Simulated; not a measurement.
# Ta2As2, a composed functional: a self-consistent calculation at fixed positions

Program: an electronic-structure code (development build), plane waves with its own PAW datasets. The cell is a known structure type with other elements put in, at an estimated volume. It was generated, and needn't be a real material.

## Input

Lengths are in Å, energies in eV and positions fractional. Keys for the starting density, mixing and convergence are left out.

```yaml
crystal:
  lattice:
    - [0.0, 3.428633, 0.0]
    - [3.428633, 0.0, 0.0]
    - [1.714317, 1.714317, -5.863684]
  atoms:
    - { symbol: Ta, position: [0.0, 0.0, 0.0] }
    - { symbol: Ta, position: [0.75, 0.25, 0.5] }
    - { symbol: As, position: [0.5, 0.5, 0.0] }
    - { symbol: As, position: [0.25, 0.75, 0.5] }
kpoints:
  mp_grid: { grid: [4, 4, 2], shift: [0, 0, 0] }
magnetization:
  spin_polarized: false
scf:
  occupations: { method: fermi_dirac, width: 0.0293 }
hamiltonian:
  pseudopotentials: { kind: paw }
  xc:
    exchange: pbe
    correlation: pbe
    exx: { coeff: 0.423, omega: 0.147 }
basis:
  ecutwfc: 420
```

## Result

The hybrid ran on the mesh above. Its free energy and density were then corrected to a 6×6×3 mesh, by adding the change that a PBE run showed between the two meshes.

- Free energy: -29581.5916 eV per cell, -7395.3979 eV per atom (its zero depends on the PAW datasets)
- Valence electrons: 56
- k-points at the start of the run: 14
- Spin: not polarised

Electrons near each atom are the smooth valence density's integral over a sphere (radii in Å: Ta 1.40, As 1.40). The spheres may overlap, only waves up to 11 Å⁻¹ are summed, and the values aren't ionic charges.

| Atom | Electrons |
|---|---|
| Ta 1 | 11.41 |
| Ta 2 | 11.41 |
| As 3 | 14.71 |
| As 4 | 14.71 |

Long-wave Fourier components of the smooth valence density, as its integral over the cell times exp(-iG·r), in electrons:

| h k l | d, Å | Re | Im |
|---|---|---|---|
| 0 1 0 | 3.291 | -3.40 | 3.40 |
| 1 0 0 | 3.291 | -3.40 | -3.40 |
| 0 1 1 | 3.291 | -3.40 | -3.40 |
| 1 0 1 | 3.291 | -3.40 | 3.40 |
| 0 0 2 | 2.932 | 32.4 | 0.00 |
| 0 1 2 | 2.578 | -3.73 | 3.73 |
| 0 1 -1 | 2.578 | -3.74 | -3.74 |
| 1 0 2 | 2.578 | -3.73 | -3.73 |
| 1 0 -1 | 2.578 | -3.74 | 3.74 |
| 1 1 0 | 2.240 | 24.3 | 0.00 |
| 1 1 2 | 2.240 | 24.3 | 0.00 |
| 1 -1 1 | 2.240 | 24.3 | 0.00 |
| 1 -1 -1 | 2.240 | 24.3 | 0.00 |
| 0 1 3 | 1.936 | -3.79 | -3.79 |

This state isn't known to be the ground state.
